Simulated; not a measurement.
# Ga3H3Ge3Ca3, PBE: a self-consistent calculation at fixed positions

Program: an electronic-structure code (development build), plane waves with its own PAW datasets. The cell is a slab in vacuum. It was generated, and needn't be a real material.

## Input

Lengths are in Å, energies in eV and positions fractional. Keys for the starting density, mixing and convergence are left out.

```yaml
crystal:
  lattice:
    - [4.89337, 0.0, 0.0]
    - [-0.004081, 4.12844, 0.0]
    - [0.0, 0.0, 26.29669617]
  atoms:
    - { symbol: Ga, position: [0.560839, 0.722425, 0.32323452] }
    - { symbol: Ga, position: [0.571237, 0.224978, 0.45608523] }
    - { symbol: Ga, position: [0.544825, 0.652508, 0.58560726] }
    - { symbol: H, position: [0.919486, 0.736879, 0.32499122] }
    - { symbol: H, position: [0.931851, 0.182312, 0.45305529] }
    - { symbol: H, position: [0.907546, 0.66075, 0.58460462] }
    - { symbol: Ge, position: [0.408538, 0.72246, 0.41382568] }
    - { symbol: Ge, position: [0.40959, 0.18271, 0.5429091] }
    - { symbol: Ge, position: [0.398698, 0.620536, 0.67676548] }
    - { symbol: Ca, position: [0.985952, 0.226474, 0.36672019] }
    - { symbol: Ca, position: [0.981003, 0.69955, 0.49681385] }
    - { symbol: Ca, position: [0.985807, 0.139815, 0.63403768] }
kpoints:
  mp_grid: { grid: [4, 4, 1], shift: [0.5, 0.0, 0.0] }
magnetization:
  spin_polarized: false
scf:
  occupations: { method: fermi_dirac, width: 0.0294 }
  lower_state_search: "off"
hamiltonian:
  pseudopotentials: { kind: paw }
  xc: pbe
efield:
  axis: 3
  dipole_correction: true
  amplitude: 0.147
basis:
  ecutwfc: 420
```

## Result

- Free energy: -29733.5805 eV per cell, -2477.7984 eV per atom (its zero depends on the PAW datasets)
- Energy extrapolated to zero smearing: -29733.5719 eV per cell
- Valence electrons: 114
- k-points at the start of the run: 8
- Spin: not polarised

Electrons near each atom are the smooth valence density's integral over a sphere (radii in Å: Ga 1.40, H 0.66, Ge 1.40, Ca 1.40). The spheres may overlap, only waves up to 11 Å⁻¹ are summed, and the values aren't ionic charges.

| Atom | Electrons |
|---|---|
| Ga 1 | 11.89 |
| Ga 2 | 12.28 |
| Ga 3 | 12.30 |
| H 4 | 0.65 |
| H 5 | 0.67 |
| H 6 | 0.67 |
| Ge 7 | 13.07 |
| Ge 8 | 13.11 |
| Ge 9 | 12.66 |
| Ca 10 | 8.45 |
| Ca 11 | 8.49 |
| Ca 12 | 8.40 |

Long-wave Fourier components of the smooth valence density, as the integral over the cell of the density times exp(-iG·r), in electrons:

| h k l | d, Å | Re | Im |
|---|---|---|---|
| 0 0 1 | 26.297 | -86.1 | -0.34 |
| 0 0 2 | 13.148 | 27.2 | 0.64 |
| 0 0 3 | 8.766 | 14.8 | -0.85 |
| 0 0 4 | 6.574 | -17.3 | 0.89 |
| 0 0 5 | 5.259 | -0.99 | -0.72 |
| 1 0 0 | 4.893 | -35.7 | -4.55 |
| 1 0 1 | 4.811 | 34.8 | 2.83 |
| 1 0 -1 | 4.811 | 18.1 | 3.34 |
| 1 0 2 | 4.586 | -14.6 | 0.43 |
| 1 0 -2 | 4.586 | -1.92 | -0.80 |
| 0 0 6 | 4.383 | 8.43 | 0.48 |
| 1 0 3 | 4.273 | -5.40 | -2.47 |
| 1 0 -3 | 4.273 | 1.69 | -0.45 |
| 0 1 0 | 4.128 | -8.62 | 12.4 |

This state isn't known to be the ground state.
